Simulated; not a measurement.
# V2Ge2Na2O10, a composed functional: a self-consistent calculation at fixed positions

Program: an electronic-structure code (development build), plane waves with its own PAW datasets. The cell is a known structure type with other elements put in, then strained and with its atoms displaced. It was generated, and needn't be a real material.

## Input

Lengths are in Å, energies in eV and positions fractional. Keys for the starting density, mixing and convergence are left out.

```yaml
crystal:
  lattice:
    - [6.809387, -0.104202, 0.018767]
    - [-0.135076, 8.747002, 0.001175]
    - [-3.148511, 0.049359, 6.363105]
  atoms:
    - { symbol: V, position: [0.744025, 0.257962, 0.020318] }
    - { symbol: V, position: [0.267891, 0.76656, 0.974888] }
    - { symbol: Ge, position: [0.237384, 0.434528, 0.249396] }
    - { symbol: Ge, position: [0.751484, 0.935188, 0.756759] }
    - { symbol: Na, position: [0.247783, 0.41307, 0.720394] }
    - { symbol: Na, position: [0.75476, 0.913926, 0.28549] }
    - { symbol: O, position: [0.749072, 0.184289, 0.75133] }
    - { symbol: O, position: [0.259976, 0.685658, 0.264456] }
    - { symbol: O, position: [0.840522, 0.04308, 0.11777] }
    - { symbol: O, position: [0.138602, 0.544154, 0.878379] }
    - { symbol: O, position: [0.051219, 0.334329, 0.079416] }
    - { symbol: O, position: [0.93289, 0.827584, 0.903557] }
    - { symbol: O, position: [0.665619, 0.451914, 0.87676] }
    - { symbol: O, position: [0.352716, 0.963057, 0.140864] }
    - { symbol: O, position: [0.435303, 0.179691, 0.892897] }
    - { symbol: O, position: [0.560343, 0.680331, 0.100139] }
kpoints:
  mp_grid: { grid: [3, 2, 3], shift: [0.0, 0.5, 0.5] }
magnetization:
  spin_polarized: false
scf:
  occupations: { method: methfessel_paxton, width: 0.0106 }
  lower_state_search: "off"
hamiltonian:
  pseudopotentials: { kind: paw }
  xc: { exchange: { b88: 0.59, slater: 0.41 }, correlation: pbe }
basis:
  ecutwfc: 420
```

## Result

- Free energy: -22805.5875 eV per cell, -1425.3492 eV per atom (its zero depends on the PAW datasets)
- Energy extrapolated to zero smearing: -22805.5874 eV per cell
- Valence electrons: 132
- k-points at the start of the run: 9
- Spin: not polarised

Electrons near each atom are the smooth valence density's integral over a sphere (radii in Å: V 1.40, Ge 1.40, Na 1.40, O 0.95). The spheres may overlap, only waves up to 11 Å⁻¹ are summed, and the values aren't ionic charges.

| Atom | Electrons |
|---|---|
| V 1 | 12.46 |
| V 2 | 12.08 |
| Ge 3 | 13.76 |
| Ge 4 | 13.82 |
| Na 5 | 8.45 |
| Na 6 | 8.60 |
| O 7 | 5.37 |
| O 8 | 5.33 |
| O 9 | 5.49 |
| O 10 | 5.43 |
| O 11 | 5.79 |
| O 12 | 5.78 |
| O 13 | 5.35 |
| O 14 | 5.32 |
| O 15 | 5.35 |
| O 16 | 5.36 |

Long-wave Fourier components of the smooth valence density, as its integral over the cell times exp(-iG·r), in electrons:

| h k l | d, Å | Re | Im |
|---|---|---|---|
| 0 1 0 | 8.744 | 0.66 | -0.33 |
| 0 0 1 | 6.372 | 54.3 | 0.77 |
| 1 0 0 | 6.110 | -0.35 | 1.32 |
| 1 0 -1 | 5.896 | 17.2 | 1.64 |
| 0 1 1 | 5.151 | 7.29 | 2.44 |
| 0 1 -1 | 5.149 | -6.60 | -4.33 |
| 1 -1 0 | 5.074 | -13.0 | 38.6 |
| 1 -1 -1 | 4.950 | -32.8 | -2.90 |
| 1 1 0 | 4.945 | 8.91 | 36.0 |
| 1 1 -1 | 4.829 | 30.8 | -4.59 |
| 0 2 0 | 4.372 | 1.44 | 25.1 |
| 1 0 1 | 3.674 | -14.5 | 2.38 |
| 0 2 1 | 3.606 | -16.4 | 0.29 |
| 0 2 -1 | 3.604 | -15.7 | 2.78 |

This state isn't known to be the ground state.
